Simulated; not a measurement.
# YPd2Sn, ωPBEh: a self-consistent calculation at fixed positions

Program: an electronic-structure code (development build), plane waves with its own PAW datasets. The cell matches entry 1523938 of the Crystallography Open Database, at 1.004 times its volume per atom.

## Input

Lengths are in Å, energies in eV and positions fractional. Keys for the starting density, mixing and convergence are left out.

```yaml
crystal:
  lattice:
    - [0.0, 3.35541996, 3.35541996]
    - [3.35541996, 0.0, 3.35541996]
    - [3.35541996, 3.35541996, 0.0]
  atoms:
    - { symbol: "Y", position: [0.5, 0.5, 0.5], spin: 0.0 }
    - { symbol: Pd, position: [0.25, 0.25, 0.25], spin: 1.0 }
    - { symbol: Pd, position: [0.75, 0.75, 0.75], spin: 1.0 }
    - { symbol: Sn, position: [0.0, 0.0, 0.0], spin: 0.0 }
kpoints:
  mp_grid: { grid: [3, 3, 3], shift: [0, 0, 0] }
magnetization:
  spin_polarized: true
scf:
  occupations: { method: fermi_dirac }
hamiltonian:
  pseudopotentials: { kind: paw }
  xc: wpbeh
basis:
  ecutwfc: 420
```

## Result

The hybrid ran on the mesh above. Its free energy and density were then corrected to a 5×5×5 mesh, by adding the change that a PBE run showed between the two meshes.

- Free energy: -23825.1479 eV per cell, -5956.2870 eV per atom (its zero depends on the PAW datasets)
- Valence electrons: 61
- k-points at the start of the run: 4
- Spin: collinear, with every site's spin moment under 0.01 μB

Electrons near each atom are the smooth valence density's integral over a sphere (radii in Å: Y 1.40, Pd 1.40, Sn 1.40). The spheres may overlap, only waves up to 11 Å⁻¹ are summed, and the values aren't ionic charges.

| Atom | Electrons |
|---|---|
| Y 1 | 8.92 |
| Pd 2 | 17.40 |
| Pd 3 | 17.40 |
| Sn 4 | 12.31 |

Long-wave Fourier components of the smooth valence density, as its integral over the cell times exp(-iG·r), in electrons:

| h k l | d, Å | Re | Im |
|---|---|---|---|
| 1 1 1 | 3.874 | 3.13 | 0.00 |
| 0 0 1 | 3.874 | 3.13 | 0.00 |
| 0 1 0 | 3.874 | 3.13 | 0.00 |
| 1 0 0 | 3.874 | 3.13 | 0.00 |
| 0 1 1 | 3.355 | -10.6 | 0.00 |
| 1 0 1 | 3.355 | -10.6 | 0.00 |
| 1 1 0 | 3.355 | -10.6 | 0.00 |
| 1 1 2 | 2.373 | 28.8 | 0.00 |
| 1 2 1 | 2.373 | 28.8 | 0.00 |
| 1 -1 0 | 2.373 | 28.8 | 0.00 |
| 2 1 1 | 2.373 | 28.8 | 0.00 |
| 0 1 -1 | 2.373 | 28.8 | 0.00 |
| 1 0 -1 | 2.373 | 28.8 | 0.00 |
| 2 2 1 | 2.023 | 2.39 | 0.00 |

This state isn't known to be the ground state.
